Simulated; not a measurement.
# Sn2DyNi2, PBE +U: a self-consistent calculation at fixed positions

Program: an electronic-structure code (development build), plane waves with its own PAW datasets. The cell is a known structure type with other elements put in, then strained and with its atoms displaced. It was generated, and needn't be a real material.

## Input

Lengths are in Å, energies in eV and positions fractional. Keys for the starting density, mixing and convergence are left out.

```yaml
crystal:
  lattice:
    - [0.097312, 4.398978, -0.090999]
    - [4.421759, 0.097312, 0.070563]
    - [2.178944, 2.352077, -5.014219]
  atoms:
    - { symbol: Sn, position: [0.407586, 0.40135, 0.283039] }
    - { symbol: Sn, position: [0.691879, 0.609712, 0.72403] }
    - { symbol: Dy, position: [0.96745, 0.009227, 0.984987] }
    - { symbol: Ni, position: [0.781456, 0.205067, 0.500959] }
    - { symbol: Ni, position: [0.25142, 0.725383, 0.51323] }
kpoints:
  mp_grid: { grid: [5, 5, 4], shift: [0.5, 0.0, 0.0] }
magnetization:
  spin_polarized: true
scf:
  occupations: { method: fermi_dirac }
hamiltonian:
  pseudopotentials: { kind: paw }
  xc: pbe
  hubbard:
    projectors: all-electron-ortho-atomic
    sites:
      - { species: Dy, l: f, u_eff: 7.33 }
      - { species: Ni, l: d, u_eff: 5.66 }
basis:
  ecutwfc: 420
```

## Result

- Free energy: -34328.7747 eV per cell, -6865.7549 eV per atom (its zero depends on the PAW datasets)
- Energy extrapolated to zero smearing: -34328.7289 eV per cell
- Valence electrons: 84
- k-points at the start of the run: 51
- Spin: collinear
- Total spin moment of the cell: about 5.2 μB

Electrons near each atom are the smooth valence density's integral over a sphere (radii in Å: Sn 1.40, Dy 1.40, Ni 1.38). The spheres may overlap, only waves up to 11 Å⁻¹ are summed, and the values aren't ionic charges. The spin moments are the program's own, from other spheres that don't overlap.

| Atom | Electrons | Spin moment, μB |
|---|---|---|
| Sn 1 | 12.59 | 0.00 |
| Sn 2 | 12.63 | 0.00 |
| Dy 3 | 17.62 | 5.08 |
| Ni 4 | 17.90 | 0.00 |
| Ni 5 | 18.13 | 0.01 |

Long-wave Fourier components of the smooth valence density, as its integral over the cell times exp(-iG·r), in electrons:

| h k l | d, Å | Re | Im |
|---|---|---|---|
| 0 0 1 | 4.999 | -20.3 | 3.08 |
| 0 1 0 | 4.091 | 0.73 | 0.10 |
| 1 0 1 | 4.086 | 0.08 | 9.05 |
| 0 1 1 | 3.991 | 2.62 | 0.49 |
| 1 0 0 | 3.960 | 5.38 | 6.57 |
| 1 1 1 | 3.187 | -0.04 | -5.00 |
| 1 -1 0 | 3.047 | 1.53 | 7.55 |
| 1 0 2 | 2.711 | 23.1 | -0.18 |
| 0 1 -1 | 2.704 | 21.7 | -2.08 |
| 1 1 2 | 2.696 | 31.5 | 6.67 |
| 1 1 0 | 2.679 | 37.3 | 4.57 |
| 1 -1 1 | 2.664 | 35.3 | -5.48 |
| 0 1 2 | 2.618 | 28.3 | 0.83 |
| 1 0 -1 | 2.602 | 19.7 | -2.17 |

This state isn't known to be the ground state. An open f shell has many self-consistent states, and a run often ends in a higher one.
